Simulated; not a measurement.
# Ni3Se2Pb2, PBE: a self-consistent calculation at fixed positions

Program: an electronic-structure code (development build), plane waves with its own PAW datasets. The cell is strained, with displaced atoms. It was generated, and needn't be a real material.

## Input

Lengths are in Å, energies in eV and positions fractional. Keys for the starting density, mixing and convergence are left out.

```yaml
crystal:
  lattice:
    - [2.884799, 4.996077, 0.007589]
    - [-2.881627, 4.994245, 0.006371]
    - [-2.5e-05, -3.323274, 4.885343]
  atoms:
    - { symbol: Ni, position: [0.984426, 0.01464, 0.469071] }
    - { symbol: Ni, position: [0.505138, 0.020823, 0.519305] }
    - { symbol: Ni, position: [0.009529, 0.492204, 0.511635] }
    - { symbol: Se, position: [0.276368, 0.307605, 0.843528] }
    - { symbol: Se, position: [0.709471, 0.731179, 0.154951] }
    - { symbol: Pb, position: [0.46274, 0.525441, 0.494524] }
    - { symbol: Pb, position: [0.972479, 0.002887, 0.95684] }
kpoints:
  mp_grid: { grid: [4, 4, 4], shift: [0.0, 0.5, 0.0] }
magnetization:
  spin_polarized: false
scf:
  occupations: { method: fermi_dirac }
  lower_state_search: "off"
hamiltonian:
  pseudopotentials: { kind: paw }
  xc: pbe
basis:
  ecutwfc: 420
```

## Result

- Free energy: -52271.5278 eV per cell, -7467.3611 eV per atom (its zero depends on the PAW datasets)
- Energy extrapolated to zero smearing: -52271.4614 eV per cell
- Valence electrons: 114
- k-points at the start of the run: 32
- Spin: not polarised

Electrons near each atom are the smooth valence density's integral over a sphere (radii in Å: Ni 1.38, Se 1.40, Pb 1.40). The spheres may overlap, only waves up to 11 Å⁻¹ are summed, and the values aren't ionic charges.

| Atom | Electrons |
|---|---|
| Ni 1 | 17.57 |
| Ni 2 | 17.64 |
| Ni 3 | 17.72 |
| Se 4 | 15.20 |
| Se 5 | 15.07 |
| Pb 6 | 11.96 |
| Pb 7 | 11.94 |

Long-wave Fourier components of the smooth valence density, as its integral over the cell times exp(-iG·r), in electrons:

| h k l | d, Å | Re | Im |
|---|---|---|---|
| 0 0 1 | 4.890 | -32.9 | 2.57 |
| 1 0 0 | 4.731 | 10.4 | 0.26 |
| 0 1 0 | 4.728 | 9.54 | -2.06 |
| 1 1 -1 | 4.724 | 12.3 | 1.98 |
| 1 1 0 | 4.134 | -18.9 | 6.76 |
| 1 0 -1 | 4.125 | -20.0 | 2.68 |
| 0 1 -1 | 4.125 | -19.9 | 4.78 |
| 1 0 1 | 2.959 | 15.6 | 1.67 |
| 0 1 1 | 2.957 | 15.8 | 0.87 |
| 1 1 -2 | 2.952 | 15.7 | -12.1 |
| 2 1 -1 | 2.885 | 21.8 | 3.75 |
| 1 -1 0 | 2.883 | 20.9 | 10.2 |
| 1 2 -1 | 2.883 | 21.8 | -6.17 |
| 1 1 1 | 2.533 | -5.12 | -4.05 |

This state isn't known to be the ground state.
